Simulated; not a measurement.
# N4C4Na4S4, PBE: a self-consistent calculation at fixed positions

Program: an electronic-structure code (development build), plane waves with its own PAW datasets. The cell matches entry 2106749 of the Crystallography Open Database, at 1.025 times its volume per atom.

## Input

Lengths are in Å, energies in eV and positions fractional. Keys for the starting density, mixing and convergence are left out.

```yaml
crystal:
  lattice:
    - [4.068395, 0.0, 0.0]
    - [0.0, 5.647355, 0.0]
    - [0.0, 0.0, 13.385876]
  atoms:
    - { symbol: "N", position: [0.25, 0.70826, 0.06412] }
    - { symbol: "N", position: [0.25, 0.79174, 0.56412] }
    - { symbol: "N", position: [0.75, 0.29174, 0.93588] }
    - { symbol: "N", position: [0.75, 0.20826, 0.43588] }
    - { symbol: C, position: [0.25, 0.88101, 0.11421] }
    - { symbol: C, position: [0.25, 0.61899, 0.61421] }
    - { symbol: C, position: [0.75, 0.11899, 0.88579] }
    - { symbol: C, position: [0.75, 0.38101, 0.38579] }
    - { symbol: Na, position: [0.25, 0.93949, 0.39263] }
    - { symbol: Na, position: [0.25, 0.56051, 0.89263] }
    - { symbol: Na, position: [0.75, 0.06051, 0.60737] }
    - { symbol: Na, position: [0.75, 0.43949, 0.10737] }
    - { symbol: S, position: [0.25, 0.12013, 0.18592] }
    - { symbol: S, position: [0.25, 0.37987, 0.68592] }
    - { symbol: S, position: [0.75, 0.87987, 0.81408] }
    - { symbol: S, position: [0.75, 0.62013, 0.31408] }
kpoints:
  mp_grid: { grid: [5, 3, 2], shift: [0.0, 0.5, 0.0] }
magnetization:
  spin_polarized: false
scf:
  occupations: { method: fermi_dirac }
  lower_state_search: "off"
hamiltonian:
  pseudopotentials: { kind: paw }
  xc: pbe
basis:
  ecutwfc: 420
```

## Result

- Free energy: -12099.3435 eV per cell, -756.2090 eV per atom (its zero depends on the PAW datasets)
- Energy extrapolated to zero smearing: -12099.3435 eV per cell
- Valence electrons: 96
- k-points at the start of the run: 12
- Spin: not polarised

Electrons near each atom are the smooth valence density's integral over a sphere (radii in Å: N 1.02, C 1.06, Na 1.40, S 1.32). The spheres may overlap, only waves up to 11 Å⁻¹ are summed, and the values aren't ionic charges.

| Atom | Electrons |
|---|---|
| N 1 | 5.30 |
| N 2 | 5.30 |
| N 3 | 5.30 |
| N 4 | 5.30 |
| C 5 | 4.77 |
| C 6 | 4.77 |
| C 7 | 4.77 |
| C 8 | 4.77 |
| Na 9 | 8.25 |
| Na 10 | 8.25 |
| Na 11 | 8.25 |
| Na 12 | 8.25 |
| S 13 | 5.64 |
| S 14 | 5.64 |
| S 15 | 5.64 |
| S 16 | 5.64 |

Long-wave Fourier components of the smooth valence density, as its integral over the cell times exp(-iG·r), in electrons:

| h k l | d, Å | Re | Im |
|---|---|---|---|
| 0 0 2 | 6.693 | 7.95 | 0.00 |
| 0 1 1 | 5.203 | -14.7 | 0.00 |
| 0 1 -1 | 5.203 | -14.7 | 0.00 |
| 0 1 2 | 4.316 | 0.54 | 0.00 |
| 0 1 -2 | 4.316 | -0.54 | 0.00 |
| 0 1 3 | 3.501 | -3.09 | 0.00 |
| 0 1 -3 | 3.501 | -3.09 | 0.00 |
| 1 0 2 | 3.477 | -2.91 | 0.00 |
| 1 0 -2 | 3.477 | 2.91 | 0.00 |
| 0 0 4 | 3.346 | -35.5 | 0.00 |
| 1 1 0 | 3.301 | 22.9 | 0.00 |
| 1 -1 0 | 3.301 | -22.9 | 0.00 |
| 1 1 1 | 3.205 | -26.7 | 0.00 |
| 1 1 -1 | 3.205 | 26.7 | 0.00 |

This state isn't known to be the ground state.
